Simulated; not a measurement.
# Y2Mn2O6, RPBE +U: a self-consistent calculation at fixed positions

Program: an electronic-structure code (development build), plane waves with its own PAW datasets. The cell is a slab in vacuum. It was generated, and needn't be a real material.

## Input

Lengths are in Å, energies in eV and positions fractional. Keys for the starting density, mixing and convergence are left out.

```yaml
crystal:
  lattice:
    - [3.65873, 0.0, 0.0]
    - [-0.063159, -11.578846, 0.0]
    - [0.0, 0.0, 12.940814]
  atoms:
    - { symbol: "Y", position: [0.899598, 0.997987, 0.038561] }
    - { symbol: "Y", position: [0.833889, 0.491946, 0.041839] }
    - { symbol: Mn, position: [0.418067, 0.252547, 0.1189], spin: 4.5 }
    - { symbol: Mn, position: [0.880569, 0.742234, 0.212059], spin: 4.5 }
    - { symbol: O, position: [0.879124, 0.24277, 0.039155] }
    - { symbol: O, position: [0.929631, 0.750846, 0.031201] }
    - { symbol: O, position: [0.384953, 0.087402, 0.118369] }
    - { symbol: O, position: [0.885502, 0.597315, 0.210092] }
    - { symbol: O, position: [0.337066, 0.422162, 0.127004] }
    - { symbol: O, position: [0.881072, 0.905171, 0.213995] }
kpoints:
  mp_grid: { grid: [5, 2, 1], shift: [0.0, 0.0, 0.0] }
magnetization:
  spin_polarized: true
scf:
  occupations: { method: methfessel_paxton, width: 0.1218 }
hamiltonian:
  pseudopotentials: { kind: paw }
  xc: rpbe
  hubbard:
    projectors: all-electron-ortho-atomic
    sites: [{ species: Mn, l: d, u_eff: 4.77 }]
basis:
  ecutwfc: 420
```

## Result

- Free energy: -18928.7843 eV per cell, -1892.8784 eV per atom (its zero depends on the PAW datasets)
- Energy extrapolated to zero smearing: -18928.7849 eV per cell
- Valence electrons: 88
- k-points at the start of the run: 6
- Spin: collinear
- Total spin moment of the cell: about 8.0 μB

Electrons near each atom are the smooth valence density's integral over a sphere (radii in Å: Y 1.40, Mn 1.40, O 0.95). The spheres may overlap, only waves up to 11 Å⁻¹ are summed, and the values aren't ionic charges. The spin moments are the program's own, from other spheres that don't overlap.

| Atom | Electrons | Spin moment, μB |
|---|---|---|
| Y 1 | 8.68 | 0.04 |
| Y 2 | 8.73 | 0.03 |
| Mn 3 | 14.43 | 3.70 |
| Mn 4 | 14.91 | 3.16 |
| O 5 | 5.56 | -0.09 |
| O 6 | 5.36 | -0.41 |
| O 7 | 5.62 | -0.10 |
| O 8 | 5.66 | -0.19 |
| O 9 | 5.62 | -0.05 |
| O 10 | 5.49 | -0.38 |

Long-wave Fourier components of the smooth valence density, as its integral over the cell times exp(-iG·r), in electrons:

| h k l | d, Å | Re | Im |
|---|---|---|---|
| 0 0 1 | 12.941 | 57.0 | -52.0 |
| 0 1 0 | 11.579 | -0.71 | 0.52 |
| 0 1 1 | 8.629 | 6.14 | -8.69 |
| 0 1 -1 | 8.629 | -6.17 | -11.0 |
| 0 0 2 | 6.470 | 5.06 | -50.2 |
| 0 2 0 | 5.789 | -11.2 | -0.69 |
| 0 1 2 | 5.648 | -8.98 | -17.5 |
| 0 1 -2 | 5.648 | 11.7 | -19.6 |
| 0 2 1 | 5.285 | -4.28 | 11.0 |
| 0 2 -1 | 5.285 | -2.57 | -11.1 |
| 0 2 2 | 4.314 | 8.19 | 8.67 |
| 0 2 -2 | 4.314 | 9.10 | -6.83 |
| 0 0 3 | 4.314 | -10.6 | -16.9 |
| 0 1 3 | 4.042 | -25.4 | -0.92 |

This state isn't known to be the ground state.
